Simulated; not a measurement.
# BH6K2O6, a composed functional: a self-consistent calculation at fixed positions

Program: an electronic-structure code (development build), plane waves with its own PAW datasets. The cell is a known structure type with other elements put in, then strained and with its atoms displaced. It was generated, and needn't be a real material.

## Input

Lengths are in Å, energies in eV and positions fractional. Keys for the starting density, mixing and convergence are left out.

```yaml
crystal:
  lattice:
    - [3.256643, 1.763982, 3.930515]
    - [-3.103825, 1.692691, 3.845013]
    - [0.01467, -4.020002, 4.136809]
  atoms:
    - { symbol: B, position: [0.999749, 0.001585, 0.000872] }
    - { symbol: H, position: [0.240576, 0.358594, 0.800784] }
    - { symbol: H, position: [0.797207, 0.238949, 0.35648] }
    - { symbol: H, position: [0.360051, 0.797145, 0.239067] }
    - { symbol: H, position: [0.76394, 0.643021, 0.199704] }
    - { symbol: H, position: [0.199694, 0.768428, 0.638733] }
    - { symbol: H, position: [0.642331, 0.198221, 0.763317] }
    - { symbol: K, position: [0.282895, 0.290455, 0.286802] }
    - { symbol: K, position: [0.710831, 0.716794, 0.714886] }
    - { symbol: O, position: [0.294438, 0.180059, 0.795969] }
    - { symbol: O, position: [0.796125, 0.301701, 0.176829] }
    - { symbol: O, position: [0.175915, 0.801325, 0.297884] }
    - { symbol: O, position: [0.704283, 0.823016, 0.199954] }
    - { symbol: O, position: [0.204896, 0.702367, 0.821373] }
    - { symbol: O, position: [0.82267, 0.20037, 0.70405] }
kpoints:
  mp_grid: { grid: [4, 4, 4], shift: [0.0, 0.5, 0.0] }
magnetization:
  spin_polarized: false
scf:
  occupations: { method: fermi_dirac, width: 0.0121 }
  lower_state_search: "off"
hamiltonian:
  pseudopotentials: { kind: paw }
  xc:
    exchange: { pbe: { weight: 1.0, kappa: 0.846, mu: 0.1654 } }
    correlation: lda
basis:
  ecutwfc: 420
```

## Result

- Free energy: -6769.7077 eV per cell, -451.3138 eV per atom (its zero depends on the PAW datasets)
- Energy extrapolated to zero smearing: -6769.7042 eV per cell
- Valence electrons: 63
- k-points at the start of the run: 32
- Spin: not polarised

Electrons near each atom are the smooth valence density's integral over a sphere (radii in Å: B 1.15, H 0.66, K 1.40, O 0.95). The spheres may overlap, only waves up to 11 Å⁻¹ are summed, and the values aren't ionic charges.

| Atom | Electrons |
|---|---|
| B 1 | 2.04 |
| H 2 | 1.27 |
| H 3 | 1.01 |
| H 4 | 1.13 |
| H 5 | 1.26 |
| H 6 | 0.96 |
| H 7 | 1.17 |
| K 8 | 7.89 |
| K 9 | 7.89 |
| O 10 | 5.83 |
| O 11 | 5.74 |
| O 12 | 5.78 |
| O 13 | 5.82 |
| O 14 | 5.72 |
| O 15 | 5.79 |

Long-wave Fourier components of the smooth valence density, as its integral over the cell times exp(-iG·r), in electrons:

| h k l | d, Å | Re | Im |
|---|---|---|---|
| 0 0 1 | 5.354 | 3.45 | 0.08 |
| 1 0 0 | 5.040 | 3.42 | -0.05 |
| 0 1 0 | 4.867 | 3.27 | 0.04 |
| 1 0 1 | 4.182 | -0.31 | 0.03 |
| 0 1 1 | 4.119 | -0.33 | 0.32 |
| 1 1 1 | 3.958 | 1.93 | -0.06 |
| 1 1 0 | 3.947 | -0.24 | -0.06 |
| 1 0 -1 | 3.309 | 1.31 | 0.53 |
| 0 1 -1 | 3.240 | 1.14 | -0.22 |
| 1 -1 0 | 3.179 | 1.53 | 0.39 |
| 1 -1 -1 | 2.744 | -0.20 | 0.01 |
| 1 1 2 | 2.739 | -1.93 | 0.19 |
| 1 1 -1 | 2.729 | -0.73 | -0.09 |
| 1 -1 1 | 2.722 | -1.07 | 0.08 |

This state isn't known to be the ground state.
